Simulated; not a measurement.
# Br4Li2, PBE: a self-consistent calculation at fixed positions

Program: an electronic-structure code (development build), plane waves with its own PAW datasets. The cell is a known structure type with other elements put in, at an estimated volume. It was generated, and needn't be a real material.

## Input

Lengths are in Å, energies in eV and positions fractional. Keys for the starting density, mixing and convergence are left out.

```yaml
crystal:
  lattice:
    - [1.906297, 3.301803, 0.0]
    - [-1.906297, 3.301803, 0.0]
    - [0.0, 0.0, 12.017567]
  atoms:
    - { symbol: Br, position: [0.3333, 0.3334, 0.0] }
    - { symbol: Br, position: [0.6666, 0.6667, 0.5] }
    - { symbol: Li, position: [0.3333, 0.3334, 0.375] }
    - { symbol: Li, position: [0.6666, 0.6667, 0.875] }
    - { symbol: Br, position: [0.0, 0.0, 0.25] }
    - { symbol: Br, position: [0.0, 0.0, 0.75] }
kpoints:
  mp_grid: { grid: [5, 5, 2], shift: [0.0, 0.0, 0.5] }
magnetization:
  spin_polarized: false
scf:
  occupations: { method: fermi_dirac, width: 0.1468 }
  lower_state_search: "off"
hamiltonian:
  pseudopotentials: { kind: paw }
  xc: pbe
basis:
  ecutwfc: 420
```

## Result

- Free energy: -11546.8827 eV per cell, -1924.4804 eV per atom (its zero depends on the PAW datasets)
- Energy extrapolated to zero smearing: -11546.6191 eV per cell
- Valence electrons: 34
- k-points at the start of the run: 15
- Spin: not polarised

Electrons near each atom are the smooth valence density's integral over a sphere (radii in Å: Br 1.40, Li 1.40). The spheres may overlap, only waves up to 11 Å⁻¹ are summed, and the values aren't ionic charges.

| Atom | Electrons |
|---|---|
| Br 1 | 5.93 |
| Br 2 | 5.93 |
| Li 3 | 2.68 |
| Li 4 | 2.68 |
| Br 5 | 5.93 |
| Br 6 | 5.93 |

Long-wave Fourier components of the smooth valence density, as its integral over the cell times exp(-iG·r), in electrons:

| h k l | d, Å | Re | Im |
|---|---|---|---|
| 0 0 2 | 6.009 | 0.00 | 4.93 |
| 0 1 0 | 3.302 | 1.41 | 0.00 |
| 1 0 0 | 3.302 | 1.41 | 0.00 |
| 1 1 0 | 3.302 | 1.41 | 0.00 |
| 0 1 1 | 3.184 | -2.27 | -3.13 |
| 0 1 -1 | 3.184 | 2.26 | -3.13 |
| 1 0 1 | 3.184 | -2.26 | -3.13 |
| 1 0 -1 | 3.184 | 2.27 | -3.13 |
| 1 1 1 | 3.184 | 2.27 | 3.13 |
| 1 1 -1 | 3.184 | -2.27 | 3.13 |
| 0 0 4 | 3.004 | 7.69 | 0.00 |
| 0 1 2 | 2.894 | -7.87 | -1.76 |
| 0 1 -2 | 2.894 | -7.87 | 1.76 |
| 1 0 2 | 2.894 | -7.87 | -1.76 |

This state isn't known to be the ground state.
